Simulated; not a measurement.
# Sr2F2Zn2P2, a composed functional: a self-consistent calculation at fixed positions

Program: an electronic-structure code (development build), plane waves with its own PAW datasets. The cell is strained, with displaced atoms. It was generated, and needn't be a real material.

## Input

Lengths are in Å, energies in eV and positions fractional. Keys for the starting density, mixing and convergence are left out.

```yaml
crystal:
  lattice:
    - [4.004434, -0.098329, 0.009055]
    - [-0.098329, 4.15845, -0.002509]
    - [0.02024, -0.005609, 9.012042]
  atoms:
    - { symbol: Sr, position: [0.249752, 0.23751, 0.367038] }
    - { symbol: Sr, position: [0.690368, 0.783605, 0.661454] }
    - { symbol: F, position: [0.267918, 0.734601, 0.508319] }
    - { symbol: F, position: [0.716937, 0.268387, 0.475394] }
    - { symbol: Zn, position: [0.295525, 0.776483, 0.029254] }
    - { symbol: Zn, position: [0.758385, 0.187381, 0.997283] }
    - { symbol: P, position: [0.692333, 0.685784, 0.188005] }
    - { symbol: P, position: [0.190118, 0.208747, 0.84652] }
kpoints:
  mp_grid: { grid: [3, 3, 1], shift: [0, 0, 0] }
magnetization:
  spin_polarized: false
scf:
  occupations: { method: fermi_dirac }
hamiltonian:
  pseudopotentials: { kind: paw }
  xc: { preset: r2scan0, exx: 0.214 }
basis:
  ecutwfc: 500
```

## Result

The hybrid ran on the mesh above. Its free energy and density were then corrected to a 5×4×2 mesh, by adding the change that an r2SCAN run showed between the two meshes.

- Free energy: -16904.9074 eV per cell, -2113.1134 eV per atom (its zero depends on the PAW datasets)
- Valence electrons: 68
- k-points at the start of the run: 5
- Spin: not polarised

Electrons near each atom are the smooth valence density's integral over a sphere (radii in Å: Sr 1.40, F 0.96, Zn 1.40, P 1.39). The spheres may overlap, only waves up to 11 Å⁻¹ are summed, and the values aren't ionic charges.

| Atom | Electrons |
|---|---|
| Sr 1 | 8.18 |
| Sr 2 | 8.05 |
| F 3 | 6.81 |
| F 4 | 6.82 |
| Zn 5 | 11.41 |
| Zn 6 | 11.40 |
| P 7 | 4.58 |
| P 8 | 4.63 |

Long-wave Fourier components of the smooth valence density, as its integral over the cell times exp(-iG·r), in electrons:

| h k l | d, Å | Re | Im |
|---|---|---|---|
| 0 0 1 | 9.012 | 2.68 | -2.16 |
| 0 0 2 | 4.506 | 24.5 | -0.46 |
| 0 1 0 | 4.155 | 5.45 | 0.34 |
| 1 0 0 | 4.001 | -6.40 | -0.18 |
| 0 1 -1 | 3.775 | 9.49 | -1.47 |
| 0 1 1 | 3.772 | 1.43 | 2.90 |
| 1 0 1 | 3.663 | -3.79 | 1.87 |
| 1 0 -1 | 3.651 | 6.02 | 0.68 |
| 0 1 -2 | 3.056 | -14.2 | -1.92 |
| 0 1 2 | 3.053 | 20.7 | -2.00 |
| 0 0 3 | 3.004 | 10.0 | -6.80 |
| 1 0 2 | 2.998 | 3.30 | 1.79 |
| 1 0 -2 | 2.985 | -8.33 | -4.64 |
| 1 -1 0 | 2.954 | -14.6 | 6.37 |

This state isn't known to be the ground state.
